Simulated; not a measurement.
# P4Sr4Li4, r2SCAN: a self-consistent calculation at fixed positions

Program: an electronic-structure code (development build), plane waves with its own PAW datasets. The cell is a known structure type with other elements put in, at an estimated volume. It was generated, and needn't be a real material.

## Input

Lengths are in Å, energies in eV and positions fractional. Keys for the starting density, mixing and convergence are left out.

```yaml
crystal:
  lattice:
    - [7.411364, 0.0, 0.0]
    - [0.0, 4.377336, 0.0]
    - [0.0, 0.0, 7.793768]
  atoms:
    - { symbol: P, position: [0.27496, 0.25, 0.40622] }
    - { symbol: P, position: [0.22504, 0.75, 0.90622] }
    - { symbol: P, position: [0.77496, 0.25, 0.09378] }
    - { symbol: P, position: [0.72504, 0.75, 0.59378] }
    - { symbol: Sr, position: [0.00642, 0.25, 0.70636] }
    - { symbol: Sr, position: [0.49358, 0.75, 0.20636] }
    - { symbol: Sr, position: [0.50642, 0.25, 0.79364] }
    - { symbol: Sr, position: [0.99358, 0.75, 0.29364] }
    - { symbol: Li, position: [0.157, 0.25, 0.074] }
    - { symbol: Li, position: [0.343, 0.75, 0.574] }
    - { symbol: Li, position: [0.657, 0.25, 0.426] }
    - { symbol: Li, position: [0.843, 0.75, 0.926] }
kpoints:
  mp_grid: { grid: [3, 4, 3], shift: [0.5, 0.0, 0.5] }
magnetization:
  spin_polarized: false
scf:
  occupations: { method: fermi_dirac }
  lower_state_search: "off"
hamiltonian:
  pseudopotentials: { kind: paw }
  xc: r2scan
basis:
  ecutwfc: 500
```

## Result

- Free energy: -18091.4267 eV per cell, -1507.6189 eV per atom (its zero depends on the PAW datasets)
- Energy extrapolated to zero smearing: -18091.4267 eV per cell
- Valence electrons: 72
- k-points at the start of the run: 12
- Spin: not polarised

Electrons near each atom are the smooth valence density's integral over a sphere (radii in Å: P 1.39, Sr 1.40, Li 1.40). The spheres may overlap, only waves up to 11 Å⁻¹ are summed, and the values aren't ionic charges.

| Atom | Electrons |
|---|---|
| P 1 | 4.51 |
| P 2 | 4.51 |
| P 3 | 4.51 |
| P 4 | 4.51 |
| Sr 5 | 8.07 |
| Sr 6 | 8.07 |
| Sr 7 | 8.07 |
| Sr 8 | 8.07 |
| Li 9 | 2.78 |
| Li 10 | 2.78 |
| Li 11 | 2.78 |
| Li 12 | 2.78 |

Long-wave Fourier components of the smooth valence density, as the integral over the cell of the density times exp(-iG·r), in electrons:

| h k l | d, Å | Re | Im |
|---|---|---|---|
| 1 0 1 | 5.371 | -1.19 | 0.00 |
| 1 0 -1 | 5.371 | -1.19 | 0.00 |
| 0 0 2 | 3.897 | -10.9 | 0.00 |
| 0 1 1 | 3.817 | 12.5 | 0.00 |
| 0 1 -1 | 3.817 | -12.5 | 0.00 |
| 2 0 0 | 3.706 | 9.14 | 0.00 |
| 1 0 2 | 3.449 | 3.29 | 0.00 |
| 1 0 -2 | 3.449 | -3.29 | 0.00 |
| 1 1 1 | 3.393 | 2.22 | 0.00 |
| 1 1 -1 | 3.393 | 2.22 | 0.00 |
| 1 -1 1 | 3.393 | -2.22 | 0.00 |
| 1 -1 -1 | 3.393 | -2.22 | 0.00 |
| 2 1 0 | 2.828 | -6.18 | 0.00 |
| 2 -1 0 | 2.828 | 6.18 | 0.00 |

This state isn't known to be the ground state.
